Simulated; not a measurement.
# Fe4Zr2, a composed functional: a self-consistent calculation at fixed positions

Program: an electronic-structure code (development build), plane waves with its own PAW datasets. The cell is a known structure type with other elements put in, at an estimated volume. It was generated, and needn't be a real material.

## Input

Lengths are in Å, energies in eV and positions fractional. Keys for the starting density, mixing and convergence are left out.

```yaml
crystal:
  lattice:
    - [0.0, 3.630913, 3.630913]
    - [3.630913, 0.0, 3.630913]
    - [3.630913, 3.630913, 0.0]
  atoms:
    - { symbol: Fe, position: [0.625, 0.625, 0.625], spin: 4.0 }
    - { symbol: Fe, position: [0.125, 0.625, 0.625], spin: 4.0 }
    - { symbol: Fe, position: [0.625, 0.625, 0.125], spin: 4.0 }
    - { symbol: Fe, position: [0.625, 0.125, 0.625], spin: 4.0 }
    - { symbol: Zr, position: [0.0, 0.0, 0.0] }
    - { symbol: Zr, position: [0.25, 0.25, 0.25] }
kpoints:
  mp_grid: { grid: [4, 4, 4], shift: [0, 0, 0] }
magnetization:
  spin_polarized: true
scf:
  occupations: { method: fermi_dirac }
hamiltonian:
  pseudopotentials: { kind: paw }
  xc: { exchange: pbesol, correlation: pbesol, exx: { coeff: 0.162 } }
basis:
  ecutwfc: 420
```

## Result

- Free energy: -26095.6477 eV per cell, -4349.2746 eV per atom (its zero depends on the PAW datasets)
- Energy extrapolated to zero smearing: -26095.6251 eV per cell
- Valence electrons: 88
- k-points at the start of the run: 8
- Spin: collinear
- Total spin moment of the cell: about 7.7 μB

Electrons near each atom are the smooth valence density's integral over a sphere (radii in Å: Fe 1.40, Zr 1.40). The spheres may overlap, only waves up to 11 Å⁻¹ are summed, and the values aren't ionic charges. The spin moments are the program's own, from other spheres that don't overlap.

| Atom | Electrons | Spin moment, μB |
|---|---|---|
| Fe 1 | 15.70 | 2.77 |
| Fe 2 | 15.70 | 2.77 |
| Fe 3 | 15.70 | 2.77 |
| Fe 4 | 15.70 | 2.77 |
| Zr 5 | 9.99 | -0.84 |
| Zr 6 | 9.99 | -0.84 |

Long-wave Fourier components of the smooth valence density, as its integral over the cell times exp(-iG·r), in electrons:

| h k l | d, Å | Re | Im |
|---|---|---|---|
| 0 0 1 | 4.193 | -10.8 | 10.8 |
| 0 1 0 | 4.193 | -10.8 | 10.8 |
| 1 0 0 | 4.193 | -10.8 | 10.8 |
| 1 1 1 | 4.193 | -10.8 | -10.8 |
| 0 1 -1 | 2.567 | 9.60 | 0.00 |
| 1 0 -1 | 2.567 | 9.60 | 0.00 |
| 1 1 2 | 2.567 | 9.60 | 0.00 |
| 1 2 1 | 2.567 | 9.60 | 0.00 |
| 1 -1 0 | 2.567 | 9.60 | 0.00 |
| 2 1 1 | 2.567 | 9.60 | 0.00 |
| 0 1 2 | 2.189 | 16.5 | 16.5 |
| 0 2 1 | 2.189 | 16.5 | 16.5 |
| 1 0 2 | 2.189 | 16.5 | 16.5 |
| 1 1 -1 | 2.189 | 16.5 | -16.5 |

This state isn't known to be the ground state.
